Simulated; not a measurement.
# P6O4Mo2Cs2, a composed functional: a self-consistent calculation at fixed positions

Program: an electronic-structure code (development build), plane waves with its own PAW datasets. The cell is a known structure type with other elements put in, at an estimated volume. It was generated, and needn't be a real material.

## Input

Lengths are in Å, energies in eV and positions fractional. Keys for the starting density, mixing and convergence are left out.

```yaml
crystal:
  lattice:
    - [0.0, 6.783498, 0.0]
    - [5.769703, 0.0, 0.0]
    - [2.884851, 3.391749, -7.419089]
  atoms:
    - { symbol: P, position: [0.5, 0.5, 0.5] }
    - { symbol: P, position: [0.5, 0.0, 0.5] }
    - { symbol: O, position: [0.313, 0.304, 0.874] }
    - { symbol: O, position: [0.313, 0.822, 0.874] }
    - { symbol: O, position: [0.687, 0.178, 0.126] }
    - { symbol: O, position: [0.687, 0.696, 0.126] }
    - { symbol: Mo, position: [0.3864, 0.1364, 0.7272] }
    - { symbol: Mo, position: [0.6136, 0.8636, 0.2728] }
    - { symbol: P, position: [0.698, 0.161, 0.678] }
    - { symbol: P, position: [0.124, 0.161, 0.678] }
    - { symbol: P, position: [0.302, 0.839, 0.322] }
    - { symbol: P, position: [0.876, 0.839, 0.322] }
    - { symbol: Cs, position: [0.8808, 0.6308, 0.7384] }
    - { symbol: Cs, position: [0.1192, 0.3692, 0.2616] }
kpoints:
  mp_grid: { grid: [3, 4, 3], shift: [0.0, 0.0, 0.5] }
magnetization:
  spin_polarized: false
scf:
  occupations: { method: fermi_dirac }
  lower_state_search: "off"
hamiltonian:
  pseudopotentials: { kind: paw }
  xc: { exchange: rpbe, correlation: pbe }
basis:
  ecutwfc: 420
```

## Result

- Free energy: -28099.4669 eV per cell, -2007.1048 eV per atom (its zero depends on the PAW datasets)
- Energy extrapolated to zero smearing: -28099.3468 eV per cell
- Valence electrons: 100
- k-points at the start of the run: 14
- Spin: not polarised

Electrons near each atom are the smooth valence density's integral over a sphere (radii in Å: P 1.39, O 0.95, Mo 1.40, Cs 1.40). The spheres may overlap, only waves up to 11 Å⁻¹ are summed, and the values aren't ionic charges.

| Atom | Electrons |
|---|---|
| P 1 | 4.84 |
| P 2 | 4.84 |
| O 3 | 5.65 |
| O 4 | 5.65 |
| O 5 | 5.65 |
| O 6 | 5.65 |
| Mo 7 | 15.04 |
| Mo 8 | 15.04 |
| P 9 | 4.99 |
| P 10 | 4.99 |
| P 11 | 4.99 |
| P 12 | 4.99 |
| Cs 13 | 6.73 |
| Cs 14 | 6.73 |

Long-wave Fourier components of the smooth valence density, as its integral over the cell times exp(-iG·r), in electrons:

| h k l | d, Å | Re | Im |
|---|---|---|---|
| 0 0 1 | 7.419 | -4.07 | 0.00 |
| 1 0 0 | 6.169 | -21.6 | 0.00 |
| 1 0 1 | 6.169 | 21.6 | 0.00 |
| 0 1 0 | 5.378 | 15.2 | 0.00 |
| 0 1 1 | 5.378 | 15.2 | 0.00 |
| 1 0 2 | 3.997 | 18.0 | 0.00 |
| 1 0 -1 | 3.997 | -18.0 | 0.00 |
| 1 1 0 | 3.781 | -25.9 | 0.00 |
| 1 -1 1 | 3.781 | 25.9 | 0.00 |
| 1 1 2 | 3.781 | 25.9 | 0.00 |
| 1 -1 -1 | 3.781 | -25.9 | 0.00 |
| 0 1 2 | 3.755 | -19.0 | 0.00 |
| 0 1 -1 | 3.755 | -19.0 | 0.00 |
| 0 0 2 | 3.709 | -27.5 | 0.00 |

This state isn't known to be the ground state.
